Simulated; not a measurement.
# LaHg2, PBE: a self-consistent calculation at fixed positions

Program: an electronic-structure code (development build), plane waves with its own PAW datasets. The cell is strained, with displaced atoms. It was generated, and needn't be a real material.

## Input

Lengths are in Å, energies in eV and positions fractional. Keys for the starting density, mixing and convergence are left out.

```yaml
crystal:
  lattice:
    - [2.554766, 4.346462, 0.031798]
    - [-2.570381, 4.355477, 0.000474]
    - [0.022997, 0.013679, 3.624763]
  atoms:
    - { symbol: La, position: [0.989402, 0.998043, 0.004769] }
    - { symbol: Hg, position: [0.318404, 0.334725, 0.496946] }
    - { symbol: Hg, position: [0.66589, 0.65291, 0.501159] }
kpoints:
  mp_grid: { grid: [4, 4, 5], shift: [0.5, 0.0, 0.5] }
magnetization:
  spin_polarized: false
scf:
  occupations: { method: fermi_dirac, width: 0.1066 }
  lower_state_search: "off"
hamiltonian:
  pseudopotentials: { kind: paw }
  xc: pbe
basis:
  ecutwfc: 420
```

## Result

- Free energy: -33878.5252 eV per cell, -11292.8417 eV per atom (its zero depends on the PAW datasets)
- Energy extrapolated to zero smearing: -33878.4765 eV per cell
- Valence electrons: 51
- k-points at the start of the run: 40
- Spin: not polarised

Electrons near each atom are the smooth valence density's integral over a sphere (radii in Å: La 1.40, Hg 1.40). The spheres may overlap, only waves up to 11 Å⁻¹ are summed, and the values aren't ionic charges.

| Atom | Electrons |
|---|---|
| La 1 | 8.18 |
| Hg 2 | 18.64 |
| Hg 3 | 18.64 |

Long-wave Fourier components of the smooth valence density, as its integral over the cell times exp(-iG·r), in electrons:

| h k l | d, Å | Re | Im |
|---|---|---|---|
| 0 1 0 | 4.423 | -10.6 | -0.59 |
| 1 0 0 | 4.409 | -8.11 | -0.29 |
| 1 1 0 | 4.351 | -9.21 | -0.88 |
| 0 0 1 | 3.624 | -23.5 | -0.33 |
| 1 0 1 | 2.820 | 14.1 | 0.71 |
| 0 1 -1 | 2.813 | 16.5 | 0.58 |
| 1 1 1 | 2.795 | 15.3 | 1.29 |
| 0 1 1 | 2.794 | 15.8 | 0.50 |
| 1 0 -1 | 2.780 | 14.4 | 0.81 |
| 1 1 -1 | 2.775 | 14.6 | 1.30 |
| 1 -1 0 | 2.562 | 24.2 | 0.38 |
| 1 2 0 | 2.528 | 23.7 | 2.93 |
| 2 1 0 | 2.520 | 23.6 | 3.29 |
| 0 2 0 | 2.212 | -5.36 | -0.53 |

This state isn't known to be the ground state.
